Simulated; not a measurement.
# Pt4La2, a composed functional: a self-consistent calculation at fixed positions

Program: an electronic-structure code (development build), plane waves with its own PAW datasets. The cell matches entry 1537876 of the Crystallography Open Database, at 0.988 times its volume per atom.

## Input

Lengths are in Å, energies in eV and positions fractional. Keys for the starting density, mixing and convergence are left out.

```yaml
crystal:
  lattice:
    - [0.0, 3.86137364, 3.86137364]
    - [3.86137364, 0.0, 3.86137364]
    - [3.86137364, 3.86137364, 0.0]
  atoms:
    - { symbol: Pt, position: [0.625, 0.625, 0.625] }
    - { symbol: Pt, position: [0.125, 0.625, 0.625] }
    - { symbol: Pt, position: [0.625, 0.625, 0.125] }
    - { symbol: Pt, position: [0.625, 0.125, 0.625] }
    - { symbol: La, position: [0.0, 0.0, 0.0] }
    - { symbol: La, position: [0.25, 0.25, 0.25] }
kpoints:
  mp_grid: { grid: [4, 4, 4], shift: [0.0, 0.0, 0.0] }
magnetization:
  spin_polarized: false
scf:
  occupations: { method: tetrahedron }
  lower_state_search: "off"
hamiltonian:
  pseudopotentials: { kind: paw }
  xc: { exchange: { b88: 0.27, slater: 0.73 }, correlation: pbesol }
basis:
  ecutwfc: 420
```

## Result

- Free energy: -61312.8093 eV per cell, -10218.8016 eV per atom (its zero depends on the PAW datasets)
- Valence electrons: 94
- k-points at the start of the run: 8
- Spin: not polarised

Electrons near each atom are the smooth valence density's integral over a sphere (radii in Å: Pt 1.40, La 1.40). The spheres may overlap, only waves up to 11 Å⁻¹ are summed, and the values aren't ionic charges.

| Atom | Electrons |
|---|---|
| Pt 1 | 17.10 |
| Pt 2 | 17.10 |
| Pt 3 | 17.10 |
| Pt 4 | 17.10 |
| La 5 | 8.32 |
| La 6 | 8.32 |

Long-wave Fourier components of the smooth valence density, as its integral over the cell times exp(-iG·r), in electrons:

| h k l | d, Å | Re | Im |
|---|---|---|---|
| 0 1 0 | 4.459 | -13.4 | 13.4 |
| 1 0 0 | 4.459 | -13.4 | 13.4 |
| 1 1 1 | 4.459 | -13.4 | -13.4 |
| 0 0 1 | 4.459 | -13.4 | 13.4 |
| 1 1 2 | 2.730 | 6.54 | 0.00 |
| 1 2 1 | 2.730 | 6.54 | 0.00 |
| 1 -1 0 | 2.730 | 6.54 | 0.00 |
| 2 1 1 | 2.730 | 6.54 | 0.00 |
| 0 1 -1 | 2.730 | 6.54 | 0.00 |
| 1 0 -1 | 2.730 | 6.54 | 0.00 |
| 0 1 2 | 2.329 | 13.7 | 13.7 |
| 0 2 1 | 2.329 | 13.7 | 13.7 |
| 1 0 2 | 2.329 | 13.7 | 13.7 |
| 1 2 0 | 2.329 | 13.7 | 13.7 |

This state isn't known to be the ground state.
